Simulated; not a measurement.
# AgHg2Ti, a composed functional: a self-consistent calculation at fixed positions

Program: an electronic-structure code (development build), plane waves with its own PAW datasets. The cell is strained, with displaced atoms. It was generated, and needn't be a real material.

## Input

Lengths are in Å, energies in eV and positions fractional. Keys for the starting density, mixing and convergence are left out.

```yaml
crystal:
  lattice:
    - [4.195896, 0.02063, 0.049851]
    - [0.02063, 4.147999, -0.098161]
    - [0.04877, -0.096032, 4.114981]
  atoms:
    - { symbol: Ag, position: [0.990409, 0.002065, 0.003668] }
    - { symbol: Hg, position: [0.99719, 0.49993, 0.495647] }
    - { symbol: Hg, position: [0.502341, 0.00625, 0.48892] }
    - { symbol: Ti, position: [0.496594, 0.497583, 0.009332] }
kpoints:
  mp_grid: { grid: [4, 4, 5], shift: [0.0, 0.5, 0.5] }
magnetization:
  spin_polarized: false
scf:
  occupations: { method: fermi_dirac }
  lower_state_search: "off"
hamiltonian:
  pseudopotentials: { kind: paw }
  xc: { exchange: rpw86, correlation: lyp }
basis:
  ecutwfc: 420
```

## Result

- Free energy: -37913.0109 eV per cell, -9478.2527 eV per atom (its zero depends on the PAW datasets)
- Energy extrapolated to zero smearing: -37912.9285 eV per cell
- Valence electrons: 71
- k-points at the start of the run: 40
- Spin: not polarised

Electrons near each atom are the smooth valence density's integral over a sphere (radii in Å: Ag 1.40, Hg 1.40, Ti 1.40). The spheres may overlap, only waves up to 11 Å⁻¹ are summed, and the values aren't ionic charges.

| Atom | Electrons |
|---|---|
| Ag 1 | 18.25 |
| Hg 2 | 18.82 |
| Hg 3 | 18.82 |
| Ti 4 | 10.79 |

Long-wave Fourier components of the smooth valence density, as its integral over the cell times exp(-iG·r), in electrons:

| h k l | d, Å | Re | Im |
|---|---|---|---|
| 1 0 0 | 4.195 | 6.17 | 1.23 |
| 0 1 0 | 4.144 | 6.15 | -0.95 |
| 0 0 1 | 4.111 | -6.59 | -2.36 |
| 0 1 -1 | 2.990 | 5.44 | 0.60 |
| 1 0 1 | 2.972 | 5.33 | 0.87 |
| 1 1 0 | 2.964 | -5.01 | 1.30 |
| 1 -1 0 | 2.933 | -4.97 | 0.44 |
| 1 0 -1 | 2.901 | 5.20 | -0.45 |
| 0 1 1 | 2.852 | 5.21 | -0.16 |
| 1 -1 1 | 2.446 | 37.0 | 1.63 |
| 1 1 -1 | 2.424 | 36.5 | -0.03 |
| 1 1 1 | 2.385 | 36.0 | 0.72 |
| 1 -1 -1 | 2.333 | 35.0 | 0.81 |
| 2 0 0 | 2.097 | 30.6 | 1.34 |

This state isn't known to be the ground state.
